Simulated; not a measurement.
# Li2Fe2S4, r2SCAN: a self-consistent calculation at fixed positions

Program: an electronic-structure code (development build), plane waves with its own PAW datasets. The cell is a known structure type with other elements put in, at an estimated volume. It was generated, and needn't be a real material.

## Input

Lengths are in Å, energies in eV and positions fractional. Keys for the starting density, mixing and convergence are left out.

```yaml
crystal:
  lattice:
    - [1.69773095, 2.94056253, 0.0]
    - [-3.3954619, 3.92075005, 6.16341117]
    - [1.69773095, 0.98018751, 6.16341117]
  atoms:
    - { symbol: Li, position: [0.25, 0.25, 0.25] }
    - { symbol: Li, position: [0.75, 0.75, 0.75] }
    - { symbol: Fe, position: [0.0, 0.0, 0.0] }
    - { symbol: Fe, position: [0.5, 0.5, 0.5] }
    - { symbol: S, position: [0.09995, 0.63335, 0.16675] }
    - { symbol: S, position: [0.59995, 0.13335, 0.66675] }
    - { symbol: S, position: [0.40005, 0.86665, 0.33325] }
    - { symbol: S, position: [0.90005, 0.36665, 0.83325] }
kpoints:
  mp_grid: { grid: [6, 3, 4], shift: [0.5, 0.0, 0.0] }
magnetization:
  spin_polarized: true
scf:
  occupations: { method: fermi_dirac }
hamiltonian:
  pseudopotentials: { kind: paw }
  xc: r2scan
basis:
  ecutwfc: 500
```

## Result

- Free energy: -13011.4191 eV per cell, -1626.4274 eV per atom (its zero depends on the PAW datasets)
- Energy extrapolated to zero smearing: -13011.4119 eV per cell
- Valence electrons: 62
- k-points at the start of the run: 36 (the crystal's symmetry wasn't imposed)
- Spin: collinear
- Total spin moment of the cell: about 0.0 μB

Electrons near each atom are the smooth valence density's integral over a sphere (radii in Å: Li 1.40, Fe 1.40, S 1.32). The spheres may overlap, only waves up to 11 Å⁻¹ are summed, and the values aren't ionic charges. The spin moments are the program's own, from other spheres that don't overlap.

| Atom | Electrons | Spin moment, μB |
|---|---|---|
| Li 1 | 2.54 | 0.00 |
| Li 2 | 2.54 | 0.00 |
| Fe 3 | 16.02 | 1.16 |
| Fe 4 | 16.02 | -1.16 |
| S 5 | 5.50 | 0.01 |
| S 6 | 5.50 | -0.01 |
| S 7 | 5.50 | -0.01 |
| S 8 | 5.50 | 0.01 |

Long-wave Fourier components of the smooth valence density, as the integral over the cell of the density times exp(-iG·r), in electrons:

| h k l | d, Å | Re | Im |
|---|---|---|---|
| 0 1 1 | 6.163 | 30.3 | 0.00 |
| 0 2 2 | 3.082 | 17.8 | 0.00 |
| 1 1 0 | 2.904 | 17.9 | 0.00 |
| 0 2 0 | 2.904 | 17.9 | 0.00 |
| 1 0 1 | 2.904 | 17.9 | 0.00 |
| 1 2 1 | 2.802 | 16.2 | 0.00 |
| 0 1 -1 | 2.802 | 16.3 | 0.00 |
| 1 -1 0 | 2.802 | 16.2 | 0.00 |
| 1 0 -1 | 2.481 | 29.9 | 0.00 |
| 0 3 1 | 2.481 | 29.8 | 0.00 |
| 1 1 2 | 2.481 | 29.9 | 0.00 |
| 1 3 2 | 2.302 | 13.0 | 0.00 |
| 0 0 2 | 2.302 | 13.1 | 0.00 |
| 1 -2 -1 | 2.302 | 13.0 | 0.00 |

This state isn't known to be the ground state.
